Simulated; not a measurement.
# Sm2Pb4Si4, PBE: a self-consistent calculation at fixed positions

Program: an electronic-structure code (development build), plane waves with its own PAW datasets. The cell is a slab in vacuum. It was generated, and needn't be a real material.

## Input

Lengths are in Å, energies in eV and positions fractional. Keys for the starting density, mixing and convergence are left out.

```yaml
crystal:
  lattice:
    - [9.254893, 0.0, 0.0]
    - [-1.371924, 4.595075, 0.0]
    - [0.0, 0.0, 16.349987]
  atoms:
    - { symbol: Sm, position: [0.190613, 0.714887, 0.173672] }
    - { symbol: Sm, position: [0.425895, 0.303157, 0.395996] }
    - { symbol: Pb, position: [0.549326, 0.398586, 0.173856] }
    - { symbol: Pb, position: [0.786227, 0.975342, 0.400858] }
    - { symbol: Pb, position: [0.853823, 0.091308, 0.172241] }
    - { symbol: Pb, position: [0.106322, 0.660129, 0.407455] }
    - { symbol: Si, position: [0.832057, 0.524879, 0.091539] }
    - { symbol: Si, position: [0.089, 0.1797, 0.304926] }
    - { symbol: Si, position: [0.301074, 0.240277, 0.046752] }
    - { symbol: Si, position: [0.541617, 0.86362, 0.249726] }
kpoints:
  mp_grid: { grid: [2, 4, 1], shift: [0.5, 0.5, 0.0] }
magnetization:
  spin_polarized: false
scf:
  occupations: { method: fermi_dirac }
  lower_state_search: "off"
hamiltonian:
  pseudopotentials: { kind: paw }
  xc: pbe
basis:
  ecutwfc: 420
```

## Result

- Free energy: -66643.1274 eV per cell, -6664.3127 eV per atom (its zero depends on the PAW datasets)
- Energy extrapolated to zero smearing: -66642.1514 eV per cell
- Valence electrons: 104
- k-points at the start of the run: 4
- Spin: not polarised

Electrons near each atom are the smooth valence density's integral over a sphere (radii in Å: Sm 1.40, Pb 1.40, Si 1.40). The spheres may overlap, only waves up to 11 Å⁻¹ are summed, and the values aren't ionic charges.

| Atom | Electrons |
|---|---|
| Sm 1 | 13.57 |
| Sm 2 | 13.59 |
| Pb 3 | 12.09 |
| Pb 4 | 11.87 |
| Pb 5 | 12.05 |
| Pb 6 | 11.96 |
| Si 7 | 3.01 |
| Si 8 | 2.99 |
| Si 9 | 2.73 |
| Si 10 | 3.07 |

Long-wave Fourier components of the smooth valence density, as its integral over the cell times exp(-iG·r), in electrons:

| h k l | d, Å | Re | Im |
|---|---|---|---|
| 0 0 1 | 16.350 | -9.21 | -73.5 |
| 1 0 0 | 8.868 | 1.15 | -2.66 |
| 0 0 2 | 8.175 | -11.8 | 2.22 |
| 1 0 1 | 7.795 | -1.49 | 1.88 |
| 1 0 -1 | 7.795 | 0.01 | 1.97 |
| 1 0 2 | 6.011 | 5.89 | -2.15 |
| 1 0 -2 | 6.011 | -1.95 | -1.32 |
| 0 0 3 | 5.450 | -21.0 | -29.8 |
| 1 -1 0 | 4.661 | -0.12 | -1.50 |
| 1 0 3 | 4.643 | -2.89 | -5.95 |
| 1 0 -3 | 4.643 | -0.54 | -1.02 |
| 0 1 0 | 4.595 | -0.97 | -3.15 |
| 1 -1 1 | 4.482 | -2.39 | -0.17 |
| 1 -1 -1 | 4.482 | -3.63 | -2.49 |

This state isn't known to be the ground state.
